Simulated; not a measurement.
# Hg4Br4Ag4S4, LDA: a self-consistent calculation at fixed positions

Program: an electronic-structure code (development build), plane waves with its own PAW datasets. The cell is strained, with displaced atoms. It was generated, and needn't be a real material.

## Input

Lengths are in Å, energies in eV and positions fractional. Keys for the starting density, mixing and convergence are left out.

```yaml
crystal:
  lattice:
    - [9.281235, 0.067576, 0.088456]
    - [0.032646, 4.566258, -0.004246]
    - [0.086421, -0.008587, 9.28587]
  atoms:
    - { symbol: Hg, position: [0.254734, 0.505521, 0.789288] }
    - { symbol: Hg, position: [0.753037, 0.504501, 0.240892] }
    - { symbol: Br, position: [0.25412, 0.056543, 0.002544] }
    - { symbol: Br, position: [0.766921, 0.982436, 0.013817] }
    - { symbol: Br, position: [0.27085, 0.977604, 0.477391] }
    - { symbol: Br, position: [0.767957, 0.965565, 0.498883] }
    - { symbol: Ag, position: [0.057731, 0.01077, 0.219097] }
    - { symbol: Ag, position: [0.412227, 0.019428, 0.227063] }
    - { symbol: Ag, position: [0.572697, 0.988277, 0.760324] }
    - { symbol: Ag, position: [0.900045, 0.014835, 0.807295] }
    - { symbol: S, position: [0.017229, 0.499606, 0.74575] }
    - { symbol: S, position: [0.511122, 0.463971, 0.735702] }
    - { symbol: S, position: [0.499198, 0.503839, 0.230295] }
    - { symbol: S, position: [0.013327, 0.504468, 0.294841] }
    - { symbol: Hg, position: [0.998613, 0.535842, 0.490254] }
    - { symbol: Hg, position: [0.499387, 0.452387, 0.483797] }
kpoints:
  mp_grid: { grid: [2, 4, 2], shift: [0.5, 0.5, 0.5] }
magnetization:
  spin_polarized: false
scf:
  occupations: { method: fermi_dirac }
  lower_state_search: "off"
hamiltonian:
  pseudopotentials: { kind: paw }
  xc: lda
basis:
  ecutwfc: 420
```

## Result

- Free energy: -98175.1020 eV per cell, -6135.9439 eV per atom (its zero depends on the PAW datasets)
- Energy extrapolated to zero smearing: -98175.1019 eV per cell
- Valence electrons: 208
- k-points at the start of the run: 8
- Spin: not polarised

Electrons near each atom are the smooth valence density's integral over a sphere (radii in Å: Hg 1.40, Br 1.40, Ag 1.40, S 1.32). The spheres may overlap, only waves up to 11 Å⁻¹ are summed, and the values aren't ionic charges.

| Atom | Electrons |
|---|---|
| Hg 1 | 18.70 |
| Hg 2 | 18.61 |
| Br 3 | 6.09 |
| Br 4 | 6.21 |
| Br 5 | 6.06 |
| Br 6 | 6.04 |
| Ag 7 | 18.08 |
| Ag 8 | 18.18 |
| Ag 9 | 18.13 |
| Ag 10 | 18.17 |
| S 11 | 5.49 |
| S 12 | 5.53 |
| S 13 | 5.48 |
| S 14 | 6.69 |
| Hg 15 | 19.34 |
| Hg 16 | 18.68 |

Long-wave Fourier components of the smooth valence density, as its integral over the cell times exp(-iG·r), in electrons:

| h k l | d, Å | Re | Im |
|---|---|---|---|
| 0 0 1 | 9.285 | -19.7 | -5.65 |
| 1 0 0 | 9.279 | 0.07 | 2.09 |
| 1 0 1 | 6.626 | 6.16 | -5.36 |
| 1 0 -1 | 6.502 | 1.17 | 1.71 |
| 0 0 2 | 4.642 | -52.5 | 13.7 |
| 2 0 0 | 4.640 | 31.1 | 9.55 |
| 0 1 0 | 4.566 | 1.88 | -3.60 |
| 1 0 2 | 4.183 | 4.42 | 4.66 |
| 2 0 1 | 4.182 | -28.2 | -1.68 |
| 1 0 -2 | 4.121 | 4.56 | -8.27 |
| 1 1 0 | 4.120 | -3.18 | 10.2 |
| 2 0 -1 | 4.119 | -33.5 | 8.57 |
| 0 1 -1 | 4.101 | 38.5 | -3.33 |
| 0 1 1 | 4.094 | 35.0 | -1.03 |

This state isn't known to be the ground state.
